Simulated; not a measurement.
# KScO2, B3LYP: a self-consistent calculation at fixed positions

Program: an electronic-structure code (development build), plane waves with its own PAW datasets. The cell is a known structure type with other elements put in, then strained and with its atoms displaced. It was generated, and needn't be a real material.

## Input

Lengths are in Å, energies in eV and positions fractional. Keys for the starting density, mixing and convergence are left out.

```yaml
crystal:
  lattice:
    - [3.577904, 0.036666, 0.003516]
    - [-1.757198, 3.015003, 0.011417]
    - [-1.772441, 1.018422, 5.970246]
  atoms:
    - { symbol: K, position: [0.932564, 0.898361, 0.028568] }
    - { symbol: Sc, position: [0.48855, 0.538265, 0.514804] }
    - { symbol: O, position: [0.262662, 0.77734, 0.70227] }
    - { symbol: O, position: [0.717391, 0.22441, 0.289828] }
kpoints:
  mp_grid: { grid: [4, 4, 2], shift: [0, 0, 0] }
magnetization:
  spin_polarized: false
scf:
  occupations: { method: fermi_dirac }
hamiltonian:
  pseudopotentials: { kind: paw }
  xc: b3lyp
basis:
  ecutwfc: 420
```

## Result

The hybrid ran on the mesh above. Its free energy and density were then corrected to a 6×6×3 mesh, by adding the change that a BLYP run showed between the two meshes.

- Free energy: -4829.6717 eV per cell, -1207.4179 eV per atom (its zero depends on the PAW datasets)
- Valence electrons: 32
- k-points at the start of the run: 20
- Spin: not polarised

Electrons near each atom are the smooth valence density's integral over a sphere (radii in Å: K 1.40, Sc 1.40, O 0.95). The spheres may overlap, only waves up to 11 Å⁻¹ are summed, and the values aren't ionic charges.

| Atom | Electrons |
|---|---|
| K 1 | 7.97 |
| Sc 2 | 9.30 |
| O 3 | 5.63 |
| O 4 | 5.63 |

Long-wave Fourier components of the smooth valence density, as the integral over the cell of the density times exp(-iG·r), in electrons:

| h k l | d, Å | Re | Im |
|---|---|---|---|
| 0 0 1 | 5.967 | -4.77 | -0.61 |
| 1 0 0 | 3.067 | -2.88 | 1.60 |
| 1 -1 -1 | 3.012 | 1.75 | -2.53 |
| 0 1 0 | 2.986 | -0.34 | 4.47 |
| 0 0 2 | 2.984 | 3.03 | -3.28 |
| 1 0 -1 | 2.932 | 1.81 | 3.50 |
| 1 -1 0 | 2.888 | 1.55 | 0.22 |
| 0 1 1 | 2.880 | 1.14 | 0.01 |
| 1 0 1 | 2.561 | 17.7 | 1.64 |
| 1 -1 -2 | 2.526 | 15.8 | 3.24 |
| 0 1 -1 | 2.501 | 15.3 | 2.06 |
| 1 0 -2 | 2.341 | 2.67 | 1.48 |
| 0 1 2 | 2.324 | 1.92 | 3.22 |
| 1 -1 1 | 2.320 | 0.87 | -2.32 |

This state isn't known to be the ground state.
